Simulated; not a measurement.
# B3LiCa4N6, PBE: a self-consistent calculation at fixed positions

Program: an electronic-structure code (development build), plane waves with its own PAW datasets. The cell is disordered. It was generated, and needn't be a real material.

## Input

Lengths are in Å, energies in eV and positions fractional. Keys for the starting density, mixing and convergence are left out.

```yaml
crystal:
  lattice:
    - [5.264339, -0.447839, 0.936486]
    - [-0.937099, 6.444053, -0.425988]
    - [0.308854, 0.193477, 6.19758]
  atoms:
    - { symbol: B, position: [0.721339, 0.340242, 0.825349] }
    - { symbol: B, position: [0.62664, 0.019519, 0.745115] }
    - { symbol: B, position: [0.302426, 0.623958, 0.019498] }
    - { symbol: Li, position: [0.58131, 0.065621, 0.18144] }
    - { symbol: Ca, position: [0.801911, 0.716401, 0.006307] }
    - { symbol: Ca, position: [0.220333, 0.165456, 0.943005] }
    - { symbol: Ca, position: [0.243733, 0.821126, 0.560325] }
    - { symbol: Ca, position: [0.935549, 0.41668, 0.329253] }
    - { symbol: "N", position: [0.433145, 0.543296, 0.32392] }
    - { symbol: "N", position: [0.192103, 0.855396, 0.176007] }
    - { symbol: "N", position: [0.701218, 0.596405, 0.641988] }
    - { symbol: "N", position: [0.345344, 0.514982, 0.729633] }
    - { symbol: "N", position: [0.45516, 0.3317, 0.516523] }
    - { symbol: "N", position: [0.101385, 0.31036, 0.631784] }
kpoints:
  mp_grid: { grid: [4, 3, 3], shift: [0.0, 0.0, 0.5] }
magnetization:
  spin_polarized: false
scf:
  occupations: { method: fermi_dirac }
  lower_state_search: "off"
hamiltonian:
  pseudopotentials: { kind: paw }
  xc: pbe
basis:
  ecutwfc: 420
```

## Result

- Free energy: -10227.8566 eV per cell, -730.5612 eV per atom (its zero depends on the PAW datasets)
- Energy extrapolated to zero smearing: -10227.7463 eV per cell
- Valence electrons: 82
- k-points at the start of the run: 19
- Spin: not polarised

Electrons near each atom are the smooth valence density's integral over a sphere (radii in Å: B 1.15, Li 1.40, Ca 1.40, N 1.02). The spheres may overlap, only waves up to 11 Å⁻¹ are summed, and the values aren't ionic charges.

| Atom | Electrons |
|---|---|
| B 1 | 2.30 |
| B 2 | 2.26 |
| B 3 | 2.39 |
| Li 4 | 2.68 |
| Ca 5 | 8.62 |
| Ca 6 | 8.63 |
| Ca 7 | 8.51 |
| Ca 8 | 8.59 |
| N 9 | 4.47 |
| N 10 | 4.60 |
| N 11 | 4.50 |
| N 12 | 4.61 |
| N 13 | 4.43 |
| N 14 | 4.54 |

Long-wave Fourier components of the smooth valence density, as its integral over the cell times exp(-iG·r), in electrons:

| h k l | d, Å | Re | Im |
|---|---|---|---|
| 0 1 0 | 6.343 | -13.3 | 2.46 |
| 0 0 1 | 6.055 | -2.06 | 4.08 |
| 1 0 0 | 5.092 | -0.25 | -11.2 |
| 1 -1 0 | 4.513 | 3.45 | -5.62 |
| 0 1 1 | 4.404 | 12.7 | 3.49 |
| 1 0 1 | 4.395 | 6.08 | 0.21 |
| 0 1 -1 | 4.357 | 6.36 | 1.85 |
| 1 -1 1 | 3.989 | 8.48 | 5.96 |
| 1 1 0 | 3.586 | -2.26 | -7.95 |
| 1 0 -1 | 3.537 | 0.92 | 7.95 |
| 1 -1 -1 | 3.336 | 11.5 | -12.1 |
| 1 1 1 | 3.326 | -11.2 | -0.74 |
| 0 2 0 | 3.172 | -4.46 | 3.26 |
| 0 0 2 | 3.028 | 4.10 | -4.56 |

This state isn't known to be the ground state.
